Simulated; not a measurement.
# Si2Ge2Sr3, PBE: a self-consistent calculation at fixed positions

Program: an electronic-structure code (development build), plane waves with its own PAW datasets. The cell is a known structure type with other elements put in, then strained and with its atoms displaced. It was generated, and needn't be a real material.

## Input

Lengths are in Å, energies in eV and positions fractional. Keys for the starting density, mixing and convergence are left out.

```yaml
crystal:
  lattice:
    - [0.001236, -0.04272, 4.934296]
    - [4.217532, 0.121711, 0.001043]
    - [2.392106, 9.613182, -2.5507]
  atoms:
    - { symbol: Si, position: [0.382393, 0.691827, 0.706945] }
    - { symbol: Si, position: [0.603148, 0.389437, 0.260928] }
    - { symbol: Ge, position: [0.409001, 0.072832, 0.832961] }
    - { symbol: Ge, position: [0.551328, 0.965035, 0.136356] }
    - { symbol: Sr, position: [0.03588, 0.516234, 0.987062] }
    - { symbol: Sr, position: [0.194253, 0.776415, 0.366653] }
    - { symbol: Sr, position: [0.775286, 0.172, 0.629057] }
kpoints:
  mp_grid: { grid: [4, 5, 2], shift: [0.0, 0.0, 0.0] }
magnetization:
  spin_polarized: false
scf:
  occupations: { method: fermi_dirac }
  lower_state_search: "off"
hamiltonian:
  pseudopotentials: { kind: paw }
  xc: pbe
basis:
  ecutwfc: 420
```

## Result

- Free energy: -20496.6477 eV per cell, -2928.0925 eV per atom (its zero depends on the PAW datasets)
- Energy extrapolated to zero smearing: -20496.5909 eV per cell
- Valence electrons: 66
- k-points at the start of the run: 22
- Spin: not polarised

Electrons near each atom are the smooth valence density's integral over a sphere (radii in Å: Si 1.40, Ge 1.40, Sr 1.40). The spheres may overlap, only waves up to 11 Å⁻¹ are summed, and the values aren't ionic charges.

| Atom | Electrons |
|---|---|
| Si 1 | 3.31 |
| Si 2 | 3.26 |
| Ge 3 | 13.02 |
| Ge 4 | 12.98 |
| Sr 5 | 8.01 |
| Sr 6 | 8.04 |
| Sr 7 | 8.09 |

Long-wave Fourier components of the smooth valence density, as its integral over the cell times exp(-iG·r), in electrons:

| h k l | d, Å | Re | Im |
|---|---|---|---|
| 0 0 1 | 9.518 | 11.0 | 1.95 |
| 1 0 -1 | 4.796 | -9.10 | -1.96 |
| 0 0 2 | 4.759 | -6.62 | -1.38 |
| 1 0 0 | 4.756 | -14.8 | -4.06 |
| 0 1 1 | 4.164 | 15.2 | 1.25 |
| 0 1 0 | 4.063 | 16.6 | -0.65 |
| 1 0 -2 | 3.928 | -5.08 | -3.53 |
| 1 0 1 | 3.862 | -5.32 | -2.42 |
| 0 1 2 | 3.608 | -13.2 | -2.53 |
| 0 1 -1 | 3.418 | -6.56 | -2.73 |
| 1 1 0 | 3.205 | -12.6 | 3.44 |
| 1 -1 -1 | 3.201 | -12.3 | -2.13 |
| 0 0 3 | 3.173 | -4.58 | -3.57 |
| 1 -1 -2 | 3.087 | -18.4 | 1.25 |

This state isn't known to be the ground state.
